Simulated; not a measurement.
# ZnAl2, BLYP: a self-consistent calculation at fixed positions

Program: an electronic-structure code (development build), plane waves with its own PAW datasets. The cell is a known structure type with other elements put in, at an estimated volume. It was generated, and needn't be a real material.

## Input

Lengths are in Å, energies in eV and positions fractional. Keys for the starting density, mixing and convergence are left out.

```yaml
crystal:
  lattice:
    - [0.0, 3.218194, 0.0]
    - [3.218194, 0.0, 0.0]
    - [1.609097, 1.609097, -5.725252]
  atoms:
    - { symbol: Zn, position: [0.0, 0.0, 0.0] }
    - { symbol: Al, position: [0.37, 0.37, 0.26] }
    - { symbol: Al, position: [0.63, 0.63, 0.74] }
kpoints:
  mp_grid: { grid: [6, 6, 3], shift: [0.5, 0.5, 0.5] }
magnetization:
  spin_polarized: false
scf:
  occupations: { method: fermi_dirac }
  lower_state_search: "off"
hamiltonian:
  pseudopotentials: { kind: paw }
  xc: blyp
basis:
  ecutwfc: 420
```

## Result

- Free energy: -4408.8620 eV per cell, -1469.6207 eV per atom (its zero depends on the PAW datasets)
- Energy extrapolated to zero smearing: -4408.8428 eV per cell
- Valence electrons: 18
- k-points at the start of the run: 33
- Spin: not polarised

Electrons near each atom are the smooth valence density's integral over a sphere (radii in Å: Zn 1.40, Al 1.40). The spheres may overlap, only waves up to 11 Å⁻¹ are summed, and the values aren't ionic charges.

| Atom | Electrons |
|---|---|
| Zn 1 | 11.45 |
| Al 2 | 1.89 |
| Al 3 | 1.89 |

Long-wave Fourier components of the smooth valence density, as its integral over the cell times exp(-iG·r), in electrons:

| h k l | d, Å | Re | Im |
|---|---|---|---|
| 0 0 1 | 5.725 | 10.5 | 0.00 |
| 0 1 0 | 3.098 | 7.84 | 0.00 |
| 0 1 1 | 3.098 | 7.84 | 0.00 |
| 1 0 0 | 3.098 | 7.84 | 0.00 |
| 1 0 1 | 3.098 | 7.84 | 0.00 |
| 0 0 2 | 2.863 | 7.45 | 0.00 |
| 0 1 2 | 2.460 | 7.55 | 0.00 |
| 0 1 -1 | 2.460 | 7.55 | 0.00 |
| 1 0 2 | 2.460 | 7.55 | 0.00 |
| 1 0 -1 | 2.460 | 7.55 | 0.00 |
| 1 1 1 | 2.276 | 7.01 | 0.00 |
| 1 -1 0 | 2.276 | 7.01 | 0.00 |
| 1 1 0 | 2.115 | 6.65 | 0.00 |
| 1 1 2 | 2.115 | 6.65 | 0.00 |

This state isn't known to be the ground state.
